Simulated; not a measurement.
# Tl3Lu, r2SCAN: a self-consistent calculation at fixed positions

Program: an electronic-structure code (development build), plane waves with its own PAW datasets. The cell is strained, with displaced atoms. It was generated, and needn't be a real material.

## Input

Lengths are in Å, energies in eV and positions fractional. Keys for the starting density, mixing and convergence are left out.

```yaml
crystal:
  lattice:
    - [4.747945, -0.000475, 0.025369]
    - [-0.000475, 4.754905, -0.023461]
    - [0.025369, -0.023461, 4.780192]
  atoms:
    - { symbol: Tl, position: [0.033495, 0.584087, 0.529383] }
    - { symbol: Tl, position: [0.504213, 0.94684, 0.522274] }
    - { symbol: Tl, position: [0.540014, 0.409001, 0.927219] }
    - { symbol: Lu, position: [0.060498, 0.052403, 0.965441] }
kpoints:
  mp_grid: { grid: [4, 4, 4], shift: [0.5, 0.0, 0.0] }
magnetization:
  spin_polarized: false
scf:
  occupations: { method: cold, width: 0.0308 }
  lower_state_search: "off"
hamiltonian:
  pseudopotentials: { kind: paw }
  xc: r2scan
basis:
  ecutwfc: 500
```

## Result

- Free energy: -49118.9855 eV per cell, -12279.7464 eV per atom (its zero depends on the PAW datasets)
- Energy extrapolated to zero smearing: -49118.9855 eV per cell
- Valence electrons: 64
- k-points at the start of the run: 32
- Spin: not polarised

Electrons near each atom are the smooth valence density's integral over a sphere (radii in Å: Tl 1.40, Lu 1.40). The spheres may overlap, only waves up to 11 Å⁻¹ are summed, and the values aren't ionic charges.

| Atom | Electrons |
|---|---|
| Tl 1 | 11.41 |
| Tl 2 | 11.42 |
| Tl 3 | 11.43 |
| Lu 4 | 22.80 |

Long-wave Fourier components of the smooth valence density, as its integral over the cell times exp(-iG·r), in electrons:

| h k l | d, Å | Re | Im |
|---|---|---|---|
| 0 0 1 | 4.780 | 9.79 | 12.1 |
| 0 1 0 | 4.755 | 12.2 | -3.94 |
| 1 0 0 | 4.748 | 9.66 | -7.12 |
| 0 1 -1 | 3.388 | 8.16 | -16.7 |
| 1 0 1 | 3.386 | 10.8 | -2.80 |
| 1 -1 0 | 3.360 | 8.75 | -6.30 |
| 1 1 0 | 3.359 | 7.94 | -6.53 |
| 0 1 1 | 3.354 | 12.3 | -15.2 |
| 1 0 -1 | 3.351 | 8.99 | -4.17 |
| 1 -1 1 | 2.768 | 33.7 | -1.73 |
| 1 1 1 | 2.749 | 28.6 | -7.23 |
| 1 1 -1 | 2.748 | 26.8 | -14.4 |
| 1 -1 -1 | 2.730 | 28.8 | -8.58 |
| 0 0 2 | 2.390 | 26.2 | 7.03 |

This state isn't known to be the ground state.
